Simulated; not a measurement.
# Ho2Sn6, PBE: a self-consistent calculation at fixed positions

Program: an electronic-structure code (development build), plane waves with its own PAW datasets. The cell matches entry 4343632 of the Crystallography Open Database, at 1.036 times its volume per atom.

## Input

Lengths are in Å, energies in eV and positions fractional. Keys for the starting density, mixing and convergence are left out.

```yaml
crystal:
  lattice:
    - [4.70798275, 4.70798275, 0.0]
    - [0.0, 4.70798275, 4.70798275]
    - [4.70798275, 0.0, 4.70798275]
  atoms:
    - { symbol: Ho, position: [0.0, 0.0, 0.0], spin: 4.0 }
    - { symbol: Ho, position: [0.5, 0.5, 0.5], spin: 4.0 }
    - { symbol: Sn, position: [0.0, 0.5, 0.0] }
    - { symbol: Sn, position: [0.5, 0.0, 0.5] }
    - { symbol: Sn, position: [0.0, 0.0, 0.5] }
    - { symbol: Sn, position: [0.5, 0.5, 0.0] }
    - { symbol: Sn, position: [0.0, 0.5, 0.5] }
    - { symbol: Sn, position: [0.5, 0.0, 0.0] }
kpoints:
  mp_grid: { grid: [4, 4, 4], shift: [0.0, 0.0, 0.0] }
magnetization:
  spin_polarized: true
scf:
  occupations: { method: fermi_dirac }
hamiltonian:
  pseudopotentials: { kind: paw }
  xc: pbe
basis:
  ecutwfc: 420
```

## Result

- Free energy: -58787.7036 eV per cell, -7348.4630 eV per atom (its zero depends on the PAW datasets)
- Energy extrapolated to zero smearing: -58787.5599 eV per cell
- Valence electrons: 126
- k-points at the start of the run: 36 (the crystal's symmetry wasn't imposed)
- Spin: collinear
- Total spin moment of the cell: about 6.8 μB

Electrons near each atom are the smooth valence density's integral over a sphere (radii in Å: Ho 1.40, Sn 1.40). The spheres may overlap, only waves up to 11 Å⁻¹ are summed, and the values aren't ionic charges. The spin moments are the program's own, from other spheres that don't overlap.

| Atom | Electrons | Spin moment, μB |
|---|---|---|
| Ho 1 | 18.89 | 3.45 |
| Ho 2 | 18.89 | 3.45 |
| Sn 3 | 12.20 | -0.01 |
| Sn 4 | 12.20 | -0.01 |
| Sn 5 | 12.20 | -0.01 |
| Sn 6 | 12.20 | -0.01 |
| Sn 7 | 12.20 | -0.01 |
| Sn 8 | 12.20 | -0.01 |

Long-wave Fourier components of the smooth valence density, as its integral over the cell times exp(-iG·r), in electrons:

| h k l | d, Å | Re | Im |
|---|---|---|---|
| 0 1 1 | 4.708 | 12.3 | 0.00 |
| 1 0 1 | 4.708 | 12.3 | 0.00 |
| 1 1 0 | 4.708 | 12.3 | 0.00 |
| 1 2 1 | 3.329 | 11.1 | 0.00 |
| 2 1 1 | 3.329 | 11.1 | 0.00 |
| 0 1 -1 | 3.329 | 11.1 | 0.00 |
| 1 0 -1 | 3.329 | 11.1 | 0.00 |
| 1 1 2 | 3.329 | 11.1 | 0.00 |
| 1 -1 0 | 3.329 | 11.1 | 0.00 |
| 0 0 2 | 2.718 | 69.7 | 0.00 |
| 0 2 0 | 2.718 | 69.6 | 0.00 |
| 2 0 0 | 2.718 | 69.6 | 0.00 |
| 2 2 2 | 2.718 | 69.6 | 0.00 |
| 0 2 2 | 2.354 | 60.5 | 0.00 |

This state isn't known to be the ground state. An open f shell has many self-consistent states, and a run often ends in a higher one.
